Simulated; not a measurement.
# NCo, a composed functional: a self-consistent calculation at fixed positions

Program: an electronic-structure code (development build), plane waves with its own PAW datasets. The cell is a known structure type with other elements put in, then strained and with its atoms displaced. It was generated, and needn't be a real material.

## Input

Lengths are in Å, energies in eV and positions fractional. Keys for the starting density, mixing and convergence are left out.

```yaml
crystal:
  lattice:
    - [-0.012324, 1.981136, 1.970997]
    - [1.991516, -0.028062, 1.986736]
    - [1.990261, 1.99562, -0.026808]
  atoms:
    - { symbol: "N", position: [0.988576, 0.035714, 0.06171] }
    - { symbol: Co, position: [0.497065, 0.545287, 0.409564] }
kpoints:
  mp_grid: { grid: [8, 8, 8], shift: [0.5, 0.5, 0.0] }
magnetization:
  spin_polarized: false
scf:
  occupations: { method: cold, width: 0.0159 }
  lower_state_search: "off"
hamiltonian:
  pseudopotentials: { kind: paw }
  xc: { exchange: { b88: 0.47, slater: 0.53 }, correlation: pbesol }
basis:
  ecutwfc: 420
```

## Result

- Free energy: -5461.5624 eV per cell, -2730.7812 eV per atom (its zero depends on the PAW datasets)
- Energy extrapolated to zero smearing: -5461.5624 eV per cell
- Valence electrons: 22
- k-points at the start of the run: 256
- Spin: not polarised

Electrons near each atom are the smooth valence density's integral over a sphere (radii in Å: N 1.02, Co 1.39). The spheres may overlap, only waves up to 11 Å⁻¹ are summed, and the values aren't ionic charges.

| Atom | Electrons |
|---|---|
| N 1 | 5.12 |
| Co 2 | 18.03 |

Long-wave Fourier components of the smooth valence density, as the integral over the cell of the density times exp(-iG·r), in electrons:

| h k l | d, Å | Re | Im |
|---|---|---|---|
| 0 1 0 | 2.323 | -7.86 | 2.47 |
| 0 0 1 | 2.321 | -6.64 | -6.82 |
| 1 0 0 | 2.299 | -8.19 | -0.01 |
| 1 1 1 | 2.280 | -7.97 | -4.52 |
| 1 0 1 | 2.002 | 9.89 | 4.68 |
| 0 1 1 | 1.997 | 10.8 | 1.53 |
| 1 1 0 | 1.992 | 11.2 | -2.81 |
| 0 1 -1 | 1.427 | 5.22 | -4.83 |
| 1 -1 0 | 1.419 | 7.15 | 2.23 |
| 1 0 -1 | 1.414 | 6.34 | -3.03 |
| 1 1 2 | 1.409 | 4.65 | 4.26 |
| 1 2 1 | 1.406 | 7.10 | -0.48 |
| 2 1 1 | 1.397 | 6.84 | 1.65 |
| 1 -1 1 | 1.215 | -2.92 | -3.97 |

This state isn't known to be the ground state. Spin polarisation was switched off, and a magnetic state may lie much lower.
